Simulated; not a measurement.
# GeSrP2O8, PBE: a self-consistent calculation at fixed positions

Program: an electronic-structure code (development build), plane waves with its own PAW datasets. The cell is strained, with displaced atoms. It was generated, and needn't be a real material.

## Input

Lengths are in Å, energies in eV and positions fractional. Keys for the starting density, mixing and convergence are left out.

```yaml
crystal:
  lattice:
    - [3.987458, 2.51903, -0.03466]
    - [3.927399, -2.425852, -0.065954]
    - [0.618195, -0.039099, -7.508185]
  atoms:
    - { symbol: Ge, position: [0.019226, 0.984221, 0.995814] }
    - { symbol: Sr, position: [0.974516, 0.988468, 0.532683] }
    - { symbol: P, position: [0.353628, 0.351744, 0.788767] }
    - { symbol: P, position: [0.639423, 0.616693, 0.20247] }
    - { symbol: O, position: [0.261904, 0.245745, 0.945677] }
    - { symbol: O, position: [0.755966, 0.785431, 0.033504] }
    - { symbol: O, position: [0.305161, 0.342605, 0.593408] }
    - { symbol: O, position: [0.718798, 0.677688, 0.410865] }
    - { symbol: O, position: [0.723895, 0.21768, 0.840899] }
    - { symbol: O, position: [0.788102, 0.286861, 0.188484] }
    - { symbol: O, position: [0.252505, 0.790607, 0.193711] }
    - { symbol: O, position: [0.257076, 0.755321, 0.812966] }
kpoints:
  mp_grid: { grid: [4, 4, 3], shift: [0.5, 0.5, 0.5] }
magnetization:
  spin_polarized: false
scf:
  occupations: { method: fermi_dirac }
  lower_state_search: "off"
hamiltonian:
  pseudopotentials: { kind: paw }
  xc: pbe
basis:
  ecutwfc: 420
```

## Result

- Free energy: -13893.5854 eV per cell, -1157.7988 eV per atom (its zero depends on the PAW datasets)
- Energy extrapolated to zero smearing: -13893.5854 eV per cell
- Valence electrons: 82
- k-points at the start of the run: 24
- Spin: not polarised

Electrons near each atom are the smooth valence density's integral over a sphere (radii in Å: Ge 1.40, Sr 1.40, P 1.39, O 0.95). The spheres may overlap, only waves up to 11 Å⁻¹ are summed, and the values aren't ionic charges.

| Atom | Electrons |
|---|---|
| Ge 1 | 14.69 |
| Sr 2 | 8.01 |
| P 3 | 9.74 |
| P 4 | 9.08 |
| O 5 | 6.14 |
| O 6 | 5.89 |
| O 7 | 5.86 |
| O 8 | 5.69 |
| O 9 | 5.95 |
| O 10 | 6.12 |
| O 11 | 5.86 |
| O 12 | 5.85 |

Long-wave Fourier components of the smooth valence density, as its integral over the cell times exp(-iG·r), in electrons:

| h k l | d, Å | Re | Im |
|---|---|---|---|
| 0 0 1 | 7.499 | 17.5 | 2.36 |
| 1 0 0 | 4.235 | 11.0 | -0.25 |
| 0 1 0 | 4.141 | 11.1 | 1.54 |
| 1 1 0 | 3.939 | 17.9 | 1.37 |
| 1 0 1 | 3.753 | 17.6 | -2.34 |
| 0 0 2 | 3.750 | 11.5 | 0.53 |
| 0 1 1 | 3.722 | 20.0 | 1.56 |
| 1 1 1 | 3.632 | -3.38 | -0.66 |
| 1 0 -1 | 3.626 | -5.23 | -0.23 |
| 0 1 -1 | 3.536 | 0.25 | -2.57 |
| 1 1 -1 | 3.358 | 20.4 | -1.92 |
| 0 1 2 | 2.867 | 12.5 | 0.84 |
| 1 0 2 | 2.865 | 10.7 | -0.21 |
| 1 1 2 | 2.855 | -5.49 | 2.16 |

This state isn't known to be the ground state.
